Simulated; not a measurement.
# Ti2Te2, a composed functional: a self-consistent calculation at fixed positions

Program: an electronic-structure code (development build), plane waves with its own PAW datasets. The cell is a known structure type with other elements put in, at an estimated volume. It was generated, and needn't be a real material.

## Input

Lengths are in Å, energies in eV and positions fractional. Keys for the starting density, mixing and convergence are left out.

```yaml
crystal:
  lattice:
    - [3.694654, 0.0, 0.0]
    - [-1.847327, 3.199666, 0.0]
    - [0.0, 0.0, 7.145162]
  atoms:
    - { symbol: Ti, position: [0.3333, 0.6667, 0.25] }
    - { symbol: Ti, position: [0.6666, 0.3333, 0.75] }
    - { symbol: Te, position: [0.0, 0.0, 0.0] }
    - { symbol: Te, position: [0.0, 0.0, 0.5] }
kpoints:
  mp_grid: { grid: [6, 6, 3], shift: [0.0, 0.0, 0.5] }
magnetization:
  spin_polarized: false
scf:
  occupations: { method: fermi_dirac }
  lower_state_search: "off"
hamiltonian:
  pseudopotentials: { kind: paw }
  xc: { exchange: r2scan, correlation: pbe }
basis:
  ecutwfc: 500
```

## Result

- Free energy: -18998.9430 eV per cell, -4749.7358 eV per atom (its zero depends on the PAW datasets)
- Energy extrapolated to zero smearing: -18998.8831 eV per cell
- Valence electrons: 56
- k-points at the start of the run: 26
- Spin: not polarised

Electrons near each atom are the smooth valence density's integral over a sphere (radii in Å: Ti 1.40, Te 1.40). The spheres may overlap, only waves up to 11 Å⁻¹ are summed, and the values aren't ionic charges.

| Atom | Electrons |
|---|---|
| Ti 1 | 10.83 |
| Ti 2 | 10.83 |
| Te 3 | 14.42 |
| Te 4 | 14.42 |

Long-wave Fourier components of the smooth valence density, as its integral over the cell times exp(-iG·r), in electrons:

| h k l | d, Å | Re | Im |
|---|---|---|---|
| 0 0 2 | 3.573 | 5.03 | 0.00 |
| 0 1 0 | 3.200 | 12.2 | 0.00 |
| 1 0 0 | 3.200 | 12.2 | 0.00 |
| 1 -1 0 | 3.200 | 12.2 | 0.00 |
| 0 1 1 | 2.920 | 12.2 | 0.00 |
| 0 1 -1 | 2.920 | -12.2 | 0.00 |
| 1 0 1 | 2.920 | -12.2 | 0.00 |
| 1 0 -1 | 2.920 | 12.2 | 0.00 |
| 1 -1 1 | 2.920 | 12.2 | 0.00 |
| 1 -1 -1 | 2.920 | -12.2 | 0.00 |
| 0 1 2 | 2.384 | 20.8 | 0.00 |
| 0 1 -2 | 2.384 | 20.8 | 0.00 |
| 1 0 2 | 2.384 | 20.8 | 0.00 |
| 1 0 -2 | 2.384 | 20.8 | 0.00 |

This state isn't known to be the ground state.
